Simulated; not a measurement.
# Na4Ag4O4, RPBE: a self-consistent calculation at fixed positions

Program: an electronic-structure code (development build), plane waves with its own PAW datasets. The cell is strained, with displaced atoms. It was generated, and needn't be a real material.

## Input

Lengths are in Å, energies in eV and positions fractional. Keys for the starting density, mixing and convergence are left out.

```yaml
crystal:
  lattice:
    - [0.082764, 0.180051, 4.526485]
    - [4.917436, -4.576758, 2.162549]
    - [5.23824, 4.980326, -1.991227]
  atoms:
    - { symbol: Na, position: [0.746231, 0.167334, 0.155002] }
    - { symbol: Na, position: [0.10458, 0.16215, 0.825634] }
    - { symbol: Na, position: [0.743547, 0.855379, 0.848143] }
    - { symbol: Na, position: [0.420785, 0.831004, 0.165912] }
    - { symbol: Ag, position: [0.086287, 0.508923, 0.183777] }
    - { symbol: Ag, position: [0.41186, 0.184873, 0.504145] }
    - { symbol: Ag, position: [0.366717, 0.504358, 0.806385] }
    - { symbol: Ag, position: [0.108011, 0.812173, 0.505095] }
    - { symbol: O, position: [0.277906, 0.796998, 0.809228] }
    - { symbol: O, position: [0.899241, 0.795262, 0.171254] }
    - { symbol: O, position: [0.261782, 0.208467, 0.189651] }
    - { symbol: O, position: [0.56985, 0.18826, 0.810307] }
kpoints:
  mp_grid: { grid: [4, 3, 3], shift: [0.0, 0.5, 0.0] }
magnetization:
  spin_polarized: false
scf:
  occupations: { method: fermi_dirac }
  lower_state_search: "off"
hamiltonian:
  pseudopotentials: { kind: paw }
  xc: rpbe
basis:
  ecutwfc: 420
```

## Result

- Free energy: -38626.3556 eV per cell, -3218.8630 eV per atom (its zero depends on the PAW datasets)
- Energy extrapolated to zero smearing: -38626.3547 eV per cell
- Valence electrons: 136
- k-points at the start of the run: 19
- Spin: not polarised

Electrons near each atom are the smooth valence density's integral over a sphere (radii in Å: Na 1.40, Ag 1.40, O 0.95). The spheres may overlap, only waves up to 11 Å⁻¹ are summed, and the values aren't ionic charges.

| Atom | Electrons |
|---|---|
| Na 1 | 8.39 |
| Na 2 | 8.41 |
| Na 3 | 8.47 |
| Na 4 | 8.44 |
| Ag 5 | 18.33 |
| Ag 6 | 17.92 |
| Ag 7 | 18.19 |
| Ag 8 | 17.89 |
| O 9 | 5.60 |
| O 10 | 5.62 |
| O 11 | 5.58 |
| O 12 | 5.58 |

Long-wave Fourier components of the smooth valence density, as the integral over the cell of the density times exp(-iG·r), in electrons:

| h k l | d, Å | Re | Im |
|---|---|---|---|
| 0 0 1 | 7.296 | 4.90 | 1.84 |
| 0 1 0 | 6.741 | 3.40 | 1.24 |
| 0 1 1 | 5.063 | -12.4 | 2.94 |
| 0 1 -1 | 4.846 | -14.2 | -0.66 |
| 1 0 0 | 4.217 | -1.23 | -35.1 |
| 1 1 0 | 4.171 | -3.83 | 35.8 |
| 1 0 -1 | 4.078 | -3.85 | 32.5 |
| 1 1 -1 | 3.978 | -1.20 | -29.0 |
| 0 0 2 | 3.648 | -18.4 | -4.02 |
| 0 2 0 | 3.370 | -19.5 | -2.66 |
| 1 1 1 | 3.345 | -5.35 | 11.8 |
| 1 0 1 | 3.335 | 6.54 | -4.65 |
| 0 1 2 | 3.269 | 19.4 | 2.47 |
| 1 -1 0 | 3.178 | -5.06 | -3.88 |

This state isn't known to be the ground state.
